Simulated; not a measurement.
# NiGa7N8, r2SCAN: a self-consistent calculation at fixed positions

Program: an electronic-structure code (development build), plane waves with its own PAW datasets. The cell is a crystal's, with a point defect. It was generated, and needn't be a real material.

## Input

Lengths are in Å, energies in eV and positions fractional. Keys for the starting density, mixing and convergence are left out.

```yaml
crystal:
  lattice:
    - [0.0, 4.52876374, 4.52876374]
    - [4.52876374, 0.0, 4.52876374]
    - [4.52876374, 4.52876374, 0.0]
  atoms:
    - { symbol: Ni, position: [0.0, 0.0, 0.0], spin: 2.0 }
    - { symbol: Ga, position: [0.0, 0.0, 0.5] }
    - { symbol: Ga, position: [0.0, 0.5, 0.0] }
    - { symbol: Ga, position: [0.0, 0.5, 0.5] }
    - { symbol: Ga, position: [0.5, 0.0, 0.0] }
    - { symbol: Ga, position: [0.5, 0.0, 0.5] }
    - { symbol: Ga, position: [0.5, 0.5, 0.0] }
    - { symbol: Ga, position: [0.5, 0.5, 0.5] }
    - { symbol: "N", position: [0.125, 0.125, 0.125] }
    - { symbol: "N", position: [0.125, 0.125, 0.625] }
    - { symbol: "N", position: [0.125, 0.625, 0.125] }
    - { symbol: "N", position: [0.125, 0.625, 0.625] }
    - { symbol: "N", position: [0.625, 0.125, 0.125] }
    - { symbol: "N", position: [0.625, 0.125, 0.625] }
    - { symbol: "N", position: [0.625, 0.625, 0.125] }
    - { symbol: "N", position: [0.625, 0.625, 0.625] }
kpoints:
  mp_grid: { grid: [4, 4, 4], shift: [0.0, 0.0, 0.0] }
magnetization:
  spin_polarized: true
scf:
  occupations: { method: fermi_dirac, width: 0.0148 }
hamiltonian:
  pseudopotentials: { kind: paw }
  xc: r2scan
basis:
  ecutwfc: 500
total_charge: -1
```

## Result

- Free energy: -35452.3550 eV per cell, -2215.7722 eV per atom (its zero depends on the PAW datasets)
- Energy extrapolated to zero smearing: -35452.3548 eV per cell
- Valence electrons: 150
- k-points at the start of the run: 36 (the crystal's symmetry wasn't imposed)
- Spin: collinear
- Total spin moment of the cell: about 2.0 μB

Electrons near each atom are the smooth valence density's integral over a sphere (radii in Å: Ni 1.38, Ga 1.40, N 1.02). The spheres may overlap, only waves up to 11 Å⁻¹ are summed, and the values aren't ionic charges. The spin moments are the program's own, from other spheres that don't overlap.

| Atom | Electrons | Spin moment, μB |
|---|---|---|
| Ni 1 | 18.15 | 1.46 |
| Ga 2 | 12.92 | 0.00 |
| Ga 3 | 12.92 | 0.00 |
| Ga 4 | 12.92 | 0.00 |
| Ga 5 | 12.92 | 0.00 |
| Ga 6 | 12.92 | 0.00 |
| Ga 7 | 12.92 | 0.00 |
| Ga 8 | 12.92 | 0.00 |
| N 9 | 5.01 | 0.09 |
| N 10 | 5.02 | 0.05 |
| N 11 | 5.01 | 0.09 |
| N 12 | 5.04 | 0.00 |
| N 13 | 5.01 | 0.09 |
| N 14 | 5.04 | 0.00 |
| N 15 | 5.04 | 0.00 |
| N 16 | 5.04 | 0.00 |

Long-wave Fourier components of the smooth valence density, as its integral over the cell times exp(-iG·r), in electrons:

| h k l | d, Å | Re | Im |
|---|---|---|---|
| 0 0 1 | 5.229 | 5.00 | -0.10 |
| 0 1 0 | 5.229 | 5.04 | -0.08 |
| 1 0 0 | 5.229 | 5.04 | -0.08 |
| 1 1 1 | 5.229 | 5.04 | 0.08 |
| 0 1 1 | 4.529 | 4.87 | -0.01 |
| 1 0 1 | 4.529 | 4.87 | -0.01 |
| 1 1 0 | 4.529 | 4.87 | 0.01 |
| 1 2 1 | 3.202 | 4.62 | 0.00 |
| 2 1 1 | 3.202 | 4.62 | 0.00 |
| 0 1 -1 | 3.202 | 4.57 | 0.05 |
| 1 0 -1 | 3.202 | 4.57 | 0.05 |
| 1 1 2 | 3.202 | 4.57 | -0.05 |
| 1 -1 0 | 3.202 | 4.62 | 0.00 |
| 0 1 2 | 2.731 | 4.29 | 0.00 |

This state isn't known to be the ground state.
